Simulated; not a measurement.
# Ca2Pb4, PBE: a self-consistent calculation at fixed positions

Program: an electronic-structure code (development build), plane waves with its own PAW datasets. The cell is a known structure type with other elements put in, then strained and with its atoms displaced. It was generated, and needn't be a real material.

## Input

Lengths are in Å, energies in eV and positions fractional. Keys for the starting density, mixing and convergence are left out.

```yaml
crystal:
  lattice:
    - [4.713003, -0.036088, -0.010753]
    - [2.422075, -8.557733, -0.090722]
    - [0.01056, -0.046127, -4.718394]
  atoms:
    - { symbol: Ca, position: [0.007598, 0.836339, 0.737874] }
    - { symbol: Ca, position: [0.89916, 0.192193, 0.263509] }
    - { symbol: Pb, position: [0.463762, 0.142985, 0.713256] }
    - { symbol: Pb, position: [0.558576, 0.873371, 0.168245] }
    - { symbol: Pb, position: [0.771539, 0.496508, 0.769156] }
    - { symbol: Pb, position: [0.306147, 0.517728, 0.22382] }
kpoints:
  mp_grid: { grid: [4, 2, 4], shift: [0.5, 0.5, 0.0] }
magnetization:
  spin_polarized: false
scf:
  occupations: { method: fermi_dirac }
  lower_state_search: "off"
hamiltonian:
  pseudopotentials: { kind: paw }
  xc: pbe
basis:
  ecutwfc: 420
```

## Result

- Free energy: -51260.7280 eV per cell, -8543.4547 eV per atom (its zero depends on the PAW datasets)
- Energy extrapolated to zero smearing: -51260.6499 eV per cell
- Valence electrons: 76
- k-points at the start of the run: 16
- Spin: not polarised

Electrons near each atom are the smooth valence density's integral over a sphere (radii in Å: Ca 1.40, Pb 1.40). The spheres may overlap, only waves up to 11 Å⁻¹ are summed, and the values aren't ionic charges.

| Atom | Electrons |
|---|---|
| Ca 1 | 8.45 |
| Ca 2 | 8.41 |
| Pb 3 | 12.08 |
| Pb 4 | 12.08 |
| Pb 5 | 12.00 |
| Pb 6 | 11.99 |

Long-wave Fourier components of the smooth valence density, as its integral over the cell times exp(-iG·r), in electrons:

| h k l | d, Å | Re | Im |
|---|---|---|---|
| 0 1 0 | 8.538 | -0.66 | -0.44 |
| 0 0 1 | 4.718 | 4.58 | 1.17 |
| 1 1 0 | 4.561 | -3.92 | 3.27 |
| 1 0 0 | 4.525 | -8.71 | 5.96 |
| 0 2 0 | 4.269 | 8.63 | 0.07 |
| 0 1 1 | 4.164 | 1.23 | 6.48 |
| 0 1 -1 | 4.095 | -3.70 | 4.47 |
| 1 2 0 | 3.657 | -11.2 | 1.47 |
| 1 -1 0 | 3.603 | -5.23 | 0.53 |
| 1 1 1 | 3.295 | -3.18 | -8.70 |
| 1 0 -1 | 3.268 | 4.32 | -2.59 |
| 1 0 1 | 3.264 | -10.4 | 5.21 |
| 1 1 -1 | 3.264 | -1.53 | 3.26 |
| 0 2 1 | 3.197 | 6.52 | 5.71 |

This state isn't known to be the ground state.
